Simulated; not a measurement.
# Tl2K2O2, HSE06: a self-consistent calculation at fixed positions

Program: an electronic-structure code (development build), plane waves with its own PAW datasets. The cell is strained, with displaced atoms. It was generated, and needn't be a real material.

## Input

Lengths are in Å, energies in eV and positions fractional. Keys for the starting density, mixing and convergence are left out.

```yaml
crystal:
  lattice:
    - [0.019384, 3.699614, 0.030483]
    - [6.610719, -1.815359, 0.004166]
    - [1.818583, -0.041182, -5.993764]
  atoms:
    - { symbol: Tl, position: [0.353084, 0.735686, 0.840177] }
    - { symbol: Tl, position: [0.657872, 0.285277, 0.152002] }
    - { symbol: K, position: [0.140342, 0.253557, 0.641671] }
    - { symbol: K, position: [0.857613, 0.767726, 0.330881] }
    - { symbol: O, position: [0.779941, 0.504058, 0.76546] }
    - { symbol: O, position: [0.259838, 0.49082, 0.24023] }
kpoints:
  mp_grid: { grid: [4, 2, 2], shift: [0, 0, 0] }
magnetization:
  spin_polarized: false
scf:
  occupations: { method: fermi_dirac, width: 0.0318 }
hamiltonian:
  pseudopotentials: { kind: paw }
  xc: hse06
basis:
  ecutwfc: 420
```

## Result

The hybrid ran on the mesh above. Its free energy and density were then corrected to a 5×3×3 mesh, by adding the change that a PBE run showed between the two meshes.

- Free energy: -27107.1099 eV per cell, -4517.8517 eV per atom (its zero depends on the PAW datasets)
- Valence electrons: 56
- k-points at the start of the run: 12
- Spin: not polarised

Electrons near each atom are the smooth valence density's integral over a sphere (radii in Å: Tl 1.40, K 1.40, O 0.95). The spheres may overlap, only waves up to 11 Å⁻¹ are summed, and the values aren't ionic charges.

| Atom | Electrons |
|---|---|
| Tl 1 | 11.20 |
| Tl 2 | 11.23 |
| K 3 | 7.88 |
| K 4 | 7.86 |
| O 5 | 5.54 |
| O 6 | 5.56 |

Long-wave Fourier components of the smooth valence density, as the integral over the cell of the density times exp(-iG·r), in electrons:

| h k l | d, Å | Re | Im |
|---|---|---|---|
| 0 1 0 | 6.340 | -14.3 | -0.06 |
| 0 0 1 | 5.998 | 4.61 | -0.46 |
| 0 1 1 | 5.161 | -8.46 | 0.97 |
| 0 1 -1 | 3.841 | 2.21 | 0.44 |
| 1 0 0 | 3.565 | -1.58 | 0.31 |
| 1 -1 0 | 3.537 | -2.73 | 0.38 |
| 0 2 1 | 3.210 | 3.82 | 0.16 |
| 1 -1 -1 | 3.184 | -6.44 | 1.18 |
| 0 2 0 | 3.170 | -14.8 | 3.50 |
| 1 0 1 | 3.156 | -1.09 | 1.59 |
| 0 1 2 | 3.075 | -12.9 | -1.00 |
| 0 0 2 | 2.999 | -18.3 | -0.59 |
| 1 0 -1 | 2.981 | -14.7 | 0.63 |
| 1 -1 1 | 2.926 | -13.6 | -3.58 |

This state isn't known to be the ground state.
